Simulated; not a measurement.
# Gd2Cs2Cd2Se6, PBE: a self-consistent calculation at fixed positions

Program: an electronic-structure code (development build), plane waves with its own PAW datasets. The cell is strained, with displaced atoms. It was generated, and needn't be a real material.

## Input

Lengths are in Å, energies in eV and positions fractional. Keys for the starting density, mixing and convergence are left out.

```yaml
crystal:
  lattice:
    - [4.240872, 0.017725, -0.079607]
    - [2.087641, -7.908785, -0.235059]
    - [0.207553, -0.27514, -11.335152]
  atoms:
    - { symbol: Gd, position: [0.002037, 0.989088, 0.995009] }
    - { symbol: Gd, position: [0.022383, 0.014946, 0.495447] }
    - { symbol: Cs, position: [0.729829, 0.559586, 0.768574] }
    - { symbol: Cs, position: [0.242311, 0.500169, 0.2338] }
    - { symbol: Cd, position: [0.425559, 0.120727, 0.759075] }
    - { symbol: Cd, position: [0.60644, 0.902419, 0.271801] }
    - { symbol: Se, position: [0.378117, 0.237966, 0.947594] }
    - { symbol: Se, position: [0.644764, 0.755581, 0.443034] }
    - { symbol: Se, position: [0.620382, 0.796702, 0.022776] }
    - { symbol: Se, position: [0.340187, 0.254238, 0.527348] }
    - { symbol: Se, position: [0.068352, 0.911677, 0.737535] }
    - { symbol: Se, position: [0.001167, 0.067412, 0.267301] }
kpoints:
  mp_grid: { grid: [5, 3, 2], shift: [0.0, 0.0, 0.0] }
magnetization:
  spin_polarized: false
scf:
  occupations: { method: fermi_dirac }
  lower_state_search: "off"
hamiltonian:
  pseudopotentials: { kind: paw }
  xc: pbe
basis:
  ecutwfc: 420
```

## Result

- Free energy: -79328.2837 eV per cell, -6610.6903 eV per atom (its zero depends on the PAW datasets)
- Energy extrapolated to zero smearing: -79327.4443 eV per cell
- Valence electrons: 190
- k-points at the start of the run: 16
- Spin: not polarised

Electrons near each atom are the smooth valence density's integral over a sphere (radii in Å: Gd 1.40, Cs 1.40, Cd 1.40, Se 1.40). The spheres may overlap, only waves up to 11 Å⁻¹ are summed, and the values aren't ionic charges.

| Atom | Electrons |
|---|---|
| Gd 1 | 15.94 |
| Gd 2 | 15.92 |
| Cs 3 | 6.69 |
| Cs 4 | 6.68 |
| Cd 5 | 18.86 |
| Cd 6 | 19.15 |
| Se 7 | 15.15 |
| Se 8 | 15.27 |
| Se 9 | 15.17 |
| Se 10 | 15.01 |
| Se 11 | 15.11 |
| Se 12 | 15.29 |

Long-wave Fourier components of the smooth valence density, as its integral over the cell times exp(-iG·r), in electrons:

| h k l | d, Å | Re | Im |
|---|---|---|---|
| 0 0 1 | 11.319 | -2.49 | 0.28 |
| 0 1 0 | 7.910 | 79.1 | 1.37 |
| 0 1 1 | 6.639 | 21.0 | -0.85 |
| 0 1 -1 | 6.339 | -20.7 | 3.89 |
| 0 0 2 | 5.660 | 4.61 | 18.9 |
| 0 1 2 | 4.714 | -6.93 | 4.91 |
| 0 1 -2 | 4.499 | -5.37 | -9.83 |
| 1 0 0 | 4.104 | -9.96 | -5.60 |
| 1 1 0 | 4.084 | -24.2 | 1.28 |
| 0 2 0 | 3.955 | 4.72 | 3.89 |
| 1 1 1 | 3.903 | -9.73 | 6.96 |
| 1 0 1 | 3.888 | 16.9 | -1.83 |
| 1 0 -1 | 3.830 | -27.0 | 5.52 |
| 0 2 1 | 3.792 | 14.6 | -3.74 |

This state isn't known to be the ground state.
